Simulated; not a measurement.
# Br6Ni2, PBE: a self-consistent calculation at fixed positions

Program: an electronic-structure code (development build), plane waves with its own PAW datasets. The cell is a known structure type with other elements put in, then strained and with its atoms displaced. It was generated, and needn't be a real material.

## Input

Lengths are in Å, energies in eV and positions fractional. Keys for the starting density, mixing and convergence are left out.

```yaml
crystal:
  lattice:
    - [6.316082, -0.052212, 0.071913]
    - [3.20354, -5.384158, 0.14362]
    - [1.969329, 0.100923, -5.762083]
  atoms:
    - { symbol: Br, position: [0.433641, 0.658215, 0.215888] }
    - { symbol: Br, position: [0.908017, 0.665329, 0.772852] }
    - { symbol: Br, position: [0.600252, 0.334508, 0.778515] }
    - { symbol: Br, position: [0.07166, 0.35465, 0.227123] }
    - { symbol: Ni, position: [0.166847, 0.676771, 0.979627] }
    - { symbol: Ni, position: [0.830287, 0.328344, 0.999083] }
    - { symbol: Br, position: [0.252585, 0.982827, 0.764429] }
    - { symbol: Br, position: [0.786019, 0.986594, 0.228773] }
kpoints:
  mp_grid: { grid: [4, 4, 3], shift: [0.5, 0.5, 0.5] }
magnetization:
  spin_polarized: false
scf:
  occupations: { method: fermi_dirac }
  lower_state_search: "off"
hamiltonian:
  pseudopotentials: { kind: paw }
  xc: pbe
basis:
  ecutwfc: 420
```

## Result

- Free energy: -28380.2556 eV per cell, -3547.5319 eV per atom (its zero depends on the PAW datasets)
- Energy extrapolated to zero smearing: -28380.1017 eV per cell
- Valence electrons: 78
- k-points at the start of the run: 24
- Spin: not polarised

Electrons near each atom are the smooth valence density's integral over a sphere (radii in Å: Br 1.40, Ni 1.38). The spheres may overlap, only waves up to 11 Å⁻¹ are summed, and the values aren't ionic charges.

| Atom | Electrons |
|---|---|
| Br 1 | 6.05 |
| Br 2 | 6.04 |
| Br 3 | 6.11 |
| Br 4 | 6.02 |
| Ni 5 | 17.67 |
| Ni 6 | 17.73 |
| Br 7 | 6.04 |
| Br 8 | 6.06 |

Long-wave Fourier components of the smooth valence density, as its integral over the cell times exp(-iG·r), in electrons:

| h k l | d, Å | Re | Im |
|---|---|---|---|
| 0 0 1 | 5.781 | 37.6 | 2.24 |
| 0 1 0 | 5.354 | -15.7 | 1.51 |
| 1 1 0 | 5.298 | 18.7 | -0.94 |
| 1 0 0 | 5.170 | 17.0 | 1.53 |
| 1 0 1 | 4.566 | 16.6 | 0.71 |
| 1 1 1 | 4.528 | 16.7 | 1.07 |
| 0 1 -1 | 4.009 | -12.6 | 0.64 |
| 0 1 1 | 3.852 | -15.7 | 0.00 |
| 1 1 -1 | 3.485 | 16.9 | -1.39 |
| 1 0 -1 | 3.396 | 12.0 | 0.21 |
| 1 2 0 | 3.107 | -26.1 | 0.65 |
| 2 1 1 | 3.086 | 26.1 | 1.97 |
| 1 -1 0 | 3.030 | -26.9 | -0.90 |
| 2 1 0 | 2.999 | 10.4 | 1.58 |

This state isn't known to be the ground state.
